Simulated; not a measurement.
# Ce2Li2Tl4, PBE: a self-consistent calculation at fixed positions

Program: an electronic-structure code (development build), plane waves with its own PAW datasets. The cell is a known structure type with other elements put in, at an estimated volume. It was generated, and needn't be a real material.

## Input

Lengths are in Å, energies in eV and positions fractional. Keys for the starting density, mixing and convergence are left out.

```yaml
crystal:
  lattice:
    - [2.03082988, 1.17250122, 6.41079181]
    - [-2.03082988, 3.51750464, 0.0]
    - [6.09248963, -1.17250122, -6.41079181]
  atoms:
    - { symbol: Ce, position: [0.0, 0.0, 0.0], spin: 1.0 }
    - { symbol: Ce, position: [0.5, 0.0, 0.5], spin: -1.0 }
    - { symbol: Li, position: [0.0, 0.5, 0.5] }
    - { symbol: Li, position: [0.5, 0.5, 0.0] }
    - { symbol: Tl, position: [0.0, 0.75, 0.25] }
    - { symbol: Tl, position: [0.5, 0.75, 0.75] }
    - { symbol: Tl, position: [0.0, 0.25, 0.75] }
    - { symbol: Tl, position: [0.5, 0.25, 0.25] }
kpoints:
  mp_grid: { grid: [3, 5, 3], shift: [0.0, 0.0, 0.5] }
magnetization:
  spin_polarized: true
scf:
  occupations: { method: fermi_dirac, width: 0.1121 }
hamiltonian:
  pseudopotentials: { kind: paw }
  xc: pbe
basis:
  ecutwfc: 420
```

## Result

- Free energy: -59334.0189 eV per cell, -7416.7524 eV per atom (its zero depends on the PAW datasets)
- Energy extrapolated to zero smearing: -59333.7501 eV per cell
- Valence electrons: 82
- k-points at the start of the run: 23
- Spin: collinear
- Total spin moment of the cell: about 0.0 μB

Electrons near each atom are the smooth valence density's integral over a sphere (radii in Å: Ce 1.40, Li 1.40, Tl 1.40). The spheres may overlap, only waves up to 11 Å⁻¹ are summed, and the values aren't ionic charges. The spin moments are the program's own, from other spheres that don't overlap.

| Atom | Electrons | Spin moment, μB |
|---|---|---|
| Ce 1 | 9.64 | 0.38 |
| Ce 2 | 9.64 | -0.38 |
| Li 3 | 2.74 | 0.00 |
| Li 4 | 2.74 | 0.00 |
| Tl 5 | 11.53 | 0.00 |
| Tl 6 | 11.53 | 0.00 |
| Tl 7 | 11.53 | 0.00 |
| Tl 8 | 11.53 | 0.00 |

Long-wave Fourier components of the smooth valence density, as its integral over the cell times exp(-iG·r), in electrons:

| h k l | d, Å | Re | Im |
|---|---|---|---|
| 1 0 -1 | 6.411 | 13.8 | 0.00 |
| 0 1 0 | 3.460 | 7.23 | 0.00 |
| 0 1 -2 | 3.460 | 7.22 | 0.00 |
| 1 0 1 | 3.460 | 7.22 | 0.00 |
| 1 1 -1 | 3.303 | -15.8 | 0.00 |
| 1 -1 1 | 3.303 | -15.9 | 0.00 |
| 0 0 2 | 3.303 | -15.8 | 0.00 |
| 2 0 -2 | 3.205 | -15.4 | 0.00 |
| 1 -1 -1 | 2.839 | 37.5 | 0.00 |
| 1 1 -3 | 2.839 | 37.5 | 0.00 |
| 2 0 0 | 2.839 | 37.5 | 0.00 |
| 2 1 -2 | 2.596 | 3.43 | 0.00 |
| 2 -1 0 | 2.596 | 3.42 | 0.00 |
| 1 0 -3 | 2.596 | 3.42 | 0.00 |

This state isn't known to be the ground state. An open f shell has many self-consistent states, and a run often ends in a higher one.
